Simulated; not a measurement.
# Cu2Sc2O4, r2SCAN: a self-consistent calculation at fixed positions

Program: an electronic-structure code (development build), plane waves with its own PAW datasets. The cell matches entry 4000161 of the Crystallography Open Database, at 1.028 times its volume per atom.

## Input

Lengths are in Å, energies in eV and positions fractional. Keys for the starting density, mixing and convergence are left out.

```yaml
crystal:
  lattice:
    - [3.24687347, 0.0, 0.0]
    - [-1.62343674, 2.81187134, 0.0]
    - [0.0, 0.0, 11.50983494]
  atoms:
    - { symbol: Cu, position: [0.3333, 0.6667, 0.25] }
    - { symbol: Cu, position: [0.6666, 0.3333, 0.75] }
    - { symbol: Sc, position: [0.0, 0.0, 0.0] }
    - { symbol: Sc, position: [0.0, 0.0, 0.5] }
    - { symbol: O, position: [0.3333, 0.6667, 0.0895] }
    - { symbol: O, position: [0.6666, 0.3333, 0.5895] }
    - { symbol: O, position: [0.3333, 0.6667, 0.4105] }
    - { symbol: O, position: [0.6667, 0.3334, 0.9105] }
kpoints:
  mp_grid: { grid: [6, 6, 2], shift: [0.0, 0.0, 0.0] }
magnetization:
  spin_polarized: false
scf:
  occupations: { method: fermi_dirac, width: 0.1297 }
  lower_state_search: "off"
hamiltonian:
  pseudopotentials: { kind: paw }
  xc: r2scan
basis:
  ecutwfc: 500
```

## Result

- Free energy: -19828.3061 eV per cell, -2478.5383 eV per atom (its zero depends on the PAW datasets)
- Energy extrapolated to zero smearing: -19828.3061 eV per cell
- Valence electrons: 84
- k-points at the start of the run: 40
- Spin: not polarised

Electrons near each atom are the smooth valence density's integral over a sphere (radii in Å: Cu 1.40, Sc 1.40, O 0.95). The spheres may overlap, only waves up to 11 Å⁻¹ are summed, and the values aren't ionic charges.

| Atom | Electrons |
|---|---|
| Cu 1 | 18.90 |
| Cu 2 | 18.90 |
| Sc 3 | 9.83 |
| Sc 4 | 9.83 |
| O 5 | 5.79 |
| O 6 | 5.79 |
| O 7 | 5.79 |
| O 8 | 5.79 |

Long-wave Fourier components of the smooth valence density, as its integral over the cell times exp(-iG·r), in electrons:

| h k l | d, Å | Re | Im |
|---|---|---|---|
| 0 0 2 | 5.755 | -7.13 | 0.00 |
| 0 0 4 | 2.877 | 29.8 | 0.00 |
| 1 -1 0 | 2.812 | -11.0 | -0.01 |
| 1 0 0 | 2.812 | -11.0 | -0.01 |
| 0 1 0 | 2.812 | -11.0 | 0.00 |
| 1 -1 1 | 2.732 | 31.9 | 0.01 |
| 1 -1 -1 | 2.732 | -31.9 | -0.01 |
| 1 0 1 | 2.732 | -31.9 | -0.01 |
| 1 0 -1 | 2.732 | 31.9 | 0.01 |
| 0 1 1 | 2.732 | 31.9 | 0.00 |
| 0 1 -1 | 2.732 | -31.9 | 0.00 |
| 1 -1 2 | 2.526 | 20.6 | 0.00 |
| 1 -1 -2 | 2.526 | 20.6 | 0.00 |
| 1 0 2 | 2.526 | 20.6 | 0.01 |

This state isn't known to be the ground state.
